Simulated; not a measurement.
# TaCuN2, PBE0: a self-consistent calculation at fixed positions

Program: an electronic-structure code (development build), plane waves with its own PAW datasets. The cell matches entry 4030363 of the Crystallography Open Database, at 0.995 times its volume per atom.

## Input

Lengths are in Å, energies in eV and positions fractional. Keys for the starting density, mixing and convergence are left out.

```yaml
crystal:
  lattice:
    - [1.56552, 0.90385816, 5.80347648]
    - [-1.56552, 0.90385816, 5.80347648]
    - [0.0, -1.80770634, 5.80347648]
  atoms:
    - { symbol: Ta, position: [0.5, 0.5, 0.5] }
    - { symbol: Cu, position: [0.0, 0.0, 0.0] }
    - { symbol: "N", position: [0.119, 0.119, 0.119] }
    - { symbol: "N", position: [0.881, 0.881, 0.881] }
kpoints:
  mp_grid: { grid: [3, 3, 3], shift: [0, 0, 0] }
magnetization:
  spin_polarized: false
scf:
  occupations: { method: fermi_dirac, width: 0.0191 }
hamiltonian:
  pseudopotentials: { kind: paw }
  xc: pbe0
basis:
  ecutwfc: 420
```

## Result

The hybrid ran on the mesh above. Its free energy and density were then corrected to a 7×7×7 mesh, by adding the change that a PBE run showed between the two meshes.

- Free energy: -17323.5063 eV per cell, -4330.8766 eV per atom (its zero depends on the PAW datasets)
- Valence electrons: 42
- k-points at the start of the run: 6
- Spin: not polarised

Electrons near each atom are the smooth valence density's integral over a sphere (radii in Å: Ta 1.40, Cu 1.40, N 1.02). The spheres may overlap, only waves up to 11 Å⁻¹ are summed, and the values aren't ionic charges.

| Atom | Electrons |
|---|---|
| Ta 1 | 12.18 |
| Cu 2 | 18.39 |
| N 3 | 5.26 |
| N 4 | 5.26 |

Long-wave Fourier components of the smooth valence density, as its integral over the cell times exp(-iG·r), in electrons:

| h k l | d, Å | Re | Im |
|---|---|---|---|
| 1 1 1 | 5.803 | 1.35 | 0.00 |
| 2 2 2 | 2.902 | 19.1 | 0.00 |
| 1 0 0 | 2.679 | 12.9 | 0.00 |
| 0 0 1 | 2.679 | 12.9 | 0.00 |
| 0 1 0 | 2.679 | 12.9 | 0.00 |
| 1 0 1 | 2.589 | 19.3 | 0.00 |
| 0 1 1 | 2.589 | 19.3 | 0.00 |
| 1 1 0 | 2.589 | 19.3 | 0.00 |
| 2 1 1 | 2.301 | 11.9 | 0.00 |
| 1 1 2 | 2.301 | 11.9 | 0.00 |
| 1 2 1 | 2.301 | 11.9 | 0.00 |
| 2 1 2 | 2.139 | 4.14 | 0.00 |
| 1 2 2 | 2.139 | 4.14 | 0.00 |
| 2 2 1 | 2.139 | 4.14 | 0.00 |

This state isn't known to be the ground state.
